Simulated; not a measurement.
# Ce3Cu6Si6, PBE +U: a self-consistent calculation at fixed positions

Program: an electronic-structure code (development build), plane waves with its own PAW datasets. The cell is a slab in vacuum. It was generated, and needn't be a real material.

## Input

Lengths are in Å, energies in eV and positions fractional. Keys for the starting density, mixing and convergence are left out.

```yaml
crystal:
  lattice:
    - [4.065226, 0.0, 0.0]
    - [2.216828, -5.509529, 0.0]
    - [0.0, 0.0, 24.294462]
  atoms:
    - { symbol: Ce, position: [0.861282, 0.097596, 0.003066] }
    - { symbol: Ce, position: [0.716202, 0.356634, 0.170636] }
    - { symbol: Ce, position: [0.554303, 0.628214, 0.350657] }
    - { symbol: Cu, position: [0.664824, 0.655341, 0.052284] }
    - { symbol: Cu, position: [0.50911, 0.846438, 0.217852] }
    - { symbol: Cu, position: [0.189892, 0.235553, 0.384135] }
    - { symbol: Cu, position: [0.022657, 0.747335, 0.144717] }
    - { symbol: Cu, position: [0.810439, 0.089165, 0.297552] }
    - { symbol: Cu, position: [0.668869, 0.29574, 0.458181] }
    - { symbol: Si, position: [0.317943, 0.448273, 0.080402] }
    - { symbol: Si, position: [0.137729, 0.647336, 0.24482] }
    - { symbol: Si, position: [0.838649, 0.986625, 0.382646] }
    - { symbol: Si, position: [0.50007, 0.971234, 0.130365] }
    - { symbol: Si, position: [0.258498, 0.295977, 0.274491] }
    - { symbol: Si, position: [0.113609, 0.547615, 0.435193] }
kpoints:
  mp_grid: { grid: [5, 3, 1], shift: [0.0, 0.0, 0.0] }
magnetization:
  spin_polarized: false
scf:
  occupations: { method: fermi_dirac }
hamiltonian:
  pseudopotentials: { kind: paw }
  xc: pbe
  hubbard:
    projectors: atomic
    sites:
      - { species: Ce, l: f, u_eff: 6.84 }
      - { species: Cu, l: d, u_eff: 1.21 }
basis:
  ecutwfc: 420
```

## Result

- Free energy: -63283.0992 eV per cell, -4218.8733 eV per atom (its zero depends on the PAW datasets)
- Energy extrapolated to zero smearing: -63282.8670 eV per cell
- Valence electrons: 174
- k-points at the start of the run: 8
- Spin: not polarised

Electrons near each atom are the smooth valence density's integral over a sphere (radii in Å: Ce 1.40, Cu 1.40, Si 1.40). The spheres may overlap, only waves up to 11 Å⁻¹ are summed, and the values aren't ionic charges.

| Atom | Electrons |
|---|---|
| Ce 1 | 9.26 |
| Ce 2 | 9.37 |
| Ce 3 | 9.32 |
| Cu 4 | 18.51 |
| Cu 5 | 18.77 |
| Cu 6 | 18.85 |
| Cu 7 | 18.96 |
| Cu 8 | 18.84 |
| Cu 9 | 18.39 |
| Si 10 | 3.43 |
| Si 11 | 3.71 |
| Si 12 | 3.57 |
| Si 13 | 3.62 |
| Si 14 | 3.66 |
| Si 15 | 3.45 |

Eigenvalues of the Hubbard occupation matrices (for one spin):

- Ce 1 4f: 0.00 0.00 0.00 0.00 0.00 0.00 0.67
- Ce 2 4f: 0.01 0.01 0.01 0.01 0.01 0.01 0.41
- Ce 3 4f: 0.01 0.01 0.01 0.01 0.01 0.01 0.43
- Cu 4 3d: 0.98 0.98 0.99 0.99 0.99
- Cu 5 3d: 0.98 0.98 0.98 0.99 0.99
- Cu 6 3d: 0.97 0.98 0.98 0.99 0.99
- Cu 7 3d: 0.97 0.98 0.98 0.99 0.99
- Cu 8 3d: 0.97 0.98 0.98 0.99 0.99
- Cu 9 3d: 0.98 0.98 0.99 0.99 0.99

Long-wave Fourier components of the smooth valence density, as its integral over the cell times exp(-iG·r), in electrons:

| h k l | d, Å | Re | Im |
|---|---|---|---|
| 0 0 1 | 24.294 | 4.91 | -112 |
| 0 0 2 | 12.147 | -4.94 | 2.69 |
| 0 0 3 | 8.098 | 4.27 | -32.3 |
| 0 0 4 | 6.074 | -4.82 | 9.11 |
| 0 1 0 | 5.510 | 4.45 | -2.24 |
| 0 1 1 | 5.373 | 6.30 | 36.2 |
| 0 1 -1 | 5.373 | -6.84 | 55.9 |
| 0 1 2 | 5.018 | 27.5 | -8.65 |
| 0 1 -2 | 5.018 | -71.7 | -25.2 |
| 0 0 5 | 4.859 | 15.6 | -10.0 |
| 0 1 3 | 4.555 | 0.66 | 10.9 |
| 0 1 -3 | 4.555 | 21.2 | -42.3 |
| 0 1 4 | 4.081 | 21.6 | -4.82 |
| 0 1 -4 | 4.081 | 2.61 | -0.56 |

This state isn't known to be the ground state.
